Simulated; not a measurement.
# RhNaO4, a composed functional: a self-consistent calculation at fixed positions

Program: an electronic-structure code (development build), plane waves with its own PAW datasets. The cell is a known structure type with other elements put in, at an estimated volume. It was generated, and needn't be a real material.

## Input

Lengths are in Å, energies in eV and positions fractional. Keys for the starting density, mixing and convergence are left out.

```yaml
crystal:
  lattice:
    - [1.896985, 3.285671, 0.0]
    - [-1.896985, 3.285671, 0.0]
    - [0.0, -2.190447, 5.64842]
  atoms:
    - { symbol: Rh, position: [0.0, 0.0, 0.0] }
    - { symbol: Na, position: [0.5, 0.5, 0.5] }
    - { symbol: O, position: [0.1069, 0.1069, 0.3207] }
    - { symbol: O, position: [0.8931, 0.8931, 0.6793] }
    - { symbol: O, position: [0.3488, 0.3488, 0.0464] }
    - { symbol: O, position: [0.6512, 0.6512, 0.9536] }
kpoints:
  mp_grid: { grid: [6, 6, 3], shift: [0.0, 0.0, 0.0] }
magnetization:
  spin_polarized: false
scf:
  occupations: { method: methfessel_paxton, width: 0.0825 }
  lower_state_search: "off"
hamiltonian:
  pseudopotentials: { kind: paw }
  xc: { exchange: rpw86, correlation: vwn5 }
basis:
  ecutwfc: 420
```

## Result

- Free energy: -10321.9781 eV per cell, -1720.3297 eV per atom (its zero depends on the PAW datasets)
- Energy extrapolated to zero smearing: -10321.9770 eV per cell
- Valence electrons: 50
- k-points at the start of the run: 34
- Spin: not polarised

Electrons near each atom are the smooth valence density's integral over a sphere (radii in Å: Rh 1.40, Na 1.40, O 0.95). The spheres may overlap, only waves up to 11 Å⁻¹ are summed, and the values aren't ionic charges.

| Atom | Electrons |
|---|---|
| Rh 1 | 16.73 |
| Na 2 | 8.38 |
| O 3 | 5.58 |
| O 4 | 5.58 |
| O 5 | 5.49 |
| O 6 | 5.49 |

Long-wave Fourier components of the smooth valence density, as its integral over the cell times exp(-iG·r), in electrons:

| h k l | d, Å | Re | Im |
|---|---|---|---|
| 0 0 1 | 5.648 | 12.1 | 0.00 |
| 0 1 0 | 3.226 | 5.99 | 0.00 |
| 1 1 -1 | 3.226 | 5.99 | 0.00 |
| 1 0 0 | 3.226 | 5.99 | 0.00 |
| 0 1 -1 | 3.063 | 16.4 | 0.00 |
| 1 1 0 | 3.063 | 16.4 | 0.00 |
| 1 0 -1 | 3.063 | 16.4 | 0.00 |
| 0 0 2 | 2.824 | 18.0 | 0.00 |
| 0 1 1 | 2.596 | 2.00 | 0.00 |
| 1 1 -2 | 2.596 | 2.01 | 0.00 |
| 1 0 1 | 2.596 | 2.00 | 0.00 |
| 0 1 -2 | 2.359 | -5.03 | 0.00 |
| 1 1 1 | 2.359 | -5.03 | 0.00 |
| 1 0 -2 | 2.359 | -5.03 | 0.00 |

This state isn't known to be the ground state.
